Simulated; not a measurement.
# TmSi2Ru2, PBE: a self-consistent calculation at fixed positions

Program: an electronic-structure code (development build), plane waves with its own PAW datasets. The cell is a known structure type with other elements put in, then strained and with its atoms displaced. It was generated, and needn't be a real material.

## Input

Lengths are in Å, energies in eV and positions fractional. Keys for the starting density, mixing and convergence are left out.

```yaml
crystal:
  lattice:
    - [-0.049518, 3.924584, 0.085567]
    - [4.267075, -0.049518, -0.019412]
    - [2.131423, 1.83772, -4.724185]
  atoms:
    - { symbol: Tm, position: [0.9726, 0.97539, 0.987339] }
    - { symbol: Si, position: [0.348975, 0.365862, 0.241766] }
    - { symbol: Si, position: [0.651759, 0.633988, 0.764945] }
    - { symbol: Ru, position: [0.752547, 0.306924, 0.497031] }
    - { symbol: Ru, position: [0.254144, 0.764424, 0.485395] }
kpoints:
  mp_grid: { grid: [5, 5, 4], shift: [0.5, 0.5, 0.0] }
magnetization:
  spin_polarized: false
scf:
  occupations: { method: fermi_dirac }
  lower_state_search: "off"
hamiltonian:
  pseudopotentials: { kind: paw }
  xc: pbe
basis:
  ecutwfc: 420
```

## Result

- Free energy: -25943.4602 eV per cell, -5188.6920 eV per atom (its zero depends on the PAW datasets)
- Energy extrapolated to zero smearing: -25943.2376 eV per cell
- Valence electrons: 63
- k-points at the start of the run: 51
- Spin: not polarised

Electrons near each atom are the smooth valence density's integral over a sphere (radii in Å: Tm 1.40, Si 1.40, Ru 1.40). The spheres may overlap, only waves up to 11 Å⁻¹ are summed, and the values aren't ionic charges.

| Atom | Electrons |
|---|---|
| Tm 1 | 20.96 |
| Si 2 | 4.14 |
| Si 3 | 4.07 |
| Ru 4 | 15.52 |
| Ru 5 | 15.50 |

Long-wave Fourier components of the smooth valence density, as the integral over the cell of the density times exp(-iG·r), in electrons:

| h k l | d, Å | Re | Im |
|---|---|---|---|
| 0 0 1 | 4.754 | -6.35 | 0.09 |
| 0 1 1 | 3.905 | 18.3 | 3.59 |
| 0 1 0 | 3.880 | 12.1 | 3.48 |
| 1 0 0 | 3.681 | 15.1 | 3.03 |
| 1 0 1 | 3.572 | 13.2 | 4.36 |
| 1 -1 0 | 2.922 | -0.79 | -3.56 |
| 1 1 1 | 2.853 | -2.03 | 9.49 |
| 0 1 2 | 2.554 | 10.9 | 4.76 |
| 0 1 -1 | 2.534 | 16.5 | 0.66 |
| 1 -1 -1 | 2.532 | 29.8 | 1.49 |
| 1 0 -1 | 2.518 | 15.5 | 1.27 |
| 1 1 0 | 2.474 | 28.0 | 0.66 |
| 1 -1 1 | 2.449 | 28.8 | 5.29 |
| 1 1 2 | 2.419 | 27.2 | 4.31 |

This state isn't known to be the ground state. Spin polarisation was switched off, and a magnetic state may lie much lower.
